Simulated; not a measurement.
# F6ReNi, r2SCAN: a self-consistent calculation at fixed positions

Program: an electronic-structure code (development build), plane waves with its own PAW datasets. The cell is a known structure type with other elements put in, at an estimated volume. It was generated, and needn't be a real material.

## Input

Lengths are in Å, energies in eV and positions fractional. Keys for the starting density, mixing and convergence are left out.

```yaml
crystal:
  lattice:
    - [4.871392, 0.0, 0.0]
    - [-2.435696, 4.218751, 0.0]
    - [-2.435696, 1.40625, 4.639463]
  atoms:
    - { symbol: F, position: [0.248, 0.085, 0.787] }
    - { symbol: F, position: [0.915, 0.376, 0.787] }
    - { symbol: F, position: [0.624, 0.752, 0.787] }
    - { symbol: F, position: [0.752, 0.915, 0.213] }
    - { symbol: F, position: [0.085, 0.624, 0.213] }
    - { symbol: F, position: [0.376, 0.248, 0.213] }
    - { symbol: Re, position: [0.5, 0.5, 0.5] }
    - { symbol: Ni, position: [0.0, 0.0, 0.0] }
kpoints:
  mp_grid: { grid: [5, 5, 4], shift: [0.0, 0.0, 0.0] }
magnetization:
  spin_polarized: false
scf:
  occupations: { method: fermi_dirac }
  lower_state_search: "off"
hamiltonian:
  pseudopotentials: { kind: paw }
  xc: r2scan
basis:
  ecutwfc: 500
```

## Result

- Free energy: -21580.9241 eV per cell, -2697.6155 eV per atom (its zero depends on the PAW datasets)
- Energy extrapolated to zero smearing: -21580.7963 eV per cell
- Valence electrons: 75
- k-points at the start of the run: 51
- Spin: not polarised

Electrons near each atom are the smooth valence density's integral over a sphere (radii in Å: F 0.96, Re 1.40, Ni 1.38). The spheres may overlap, only waves up to 11 Å⁻¹ are summed, and the values aren't ionic charges.

| Atom | Electrons |
|---|---|
| F 1 | 6.75 |
| F 2 | 6.75 |
| F 3 | 6.75 |
| F 4 | 6.75 |
| F 5 | 6.75 |
| F 6 | 6.75 |
| Re 7 | 13.27 |
| Ni 8 | 19.40 |

Long-wave Fourier components of the smooth valence density, as its integral over the cell times exp(-iG·r), in electrons:

| h k l | d, Å | Re | Im |
|---|---|---|---|
| 0 0 1 | 4.639 | 13.2 | 0.00 |
| 0 1 0 | 4.037 | 6.70 | 0.00 |
| 1 0 0 | 4.037 | 6.70 | 0.00 |
| 1 -1 -1 | 4.037 | 6.70 | 0.00 |
| 0 1 1 | 3.608 | 26.6 | 0.00 |
| 1 0 -1 | 3.608 | 26.6 | 0.00 |
| 1 -1 0 | 3.608 | 26.6 | 0.00 |
| 0 1 -1 | 2.684 | 18.1 | 0.00 |
| 1 0 1 | 2.684 | 18.1 | 0.00 |
| 1 -1 -2 | 2.684 | 18.1 | 0.00 |
| 1 1 0 | 2.436 | 4.39 | 0.00 |
| 2 -1 -1 | 2.436 | 4.39 | 0.00 |
| 1 -2 -1 | 2.436 | 4.39 | 0.00 |
| 0 1 2 | 2.324 | 5.18 | 0.00 |

This state isn't known to be the ground state.
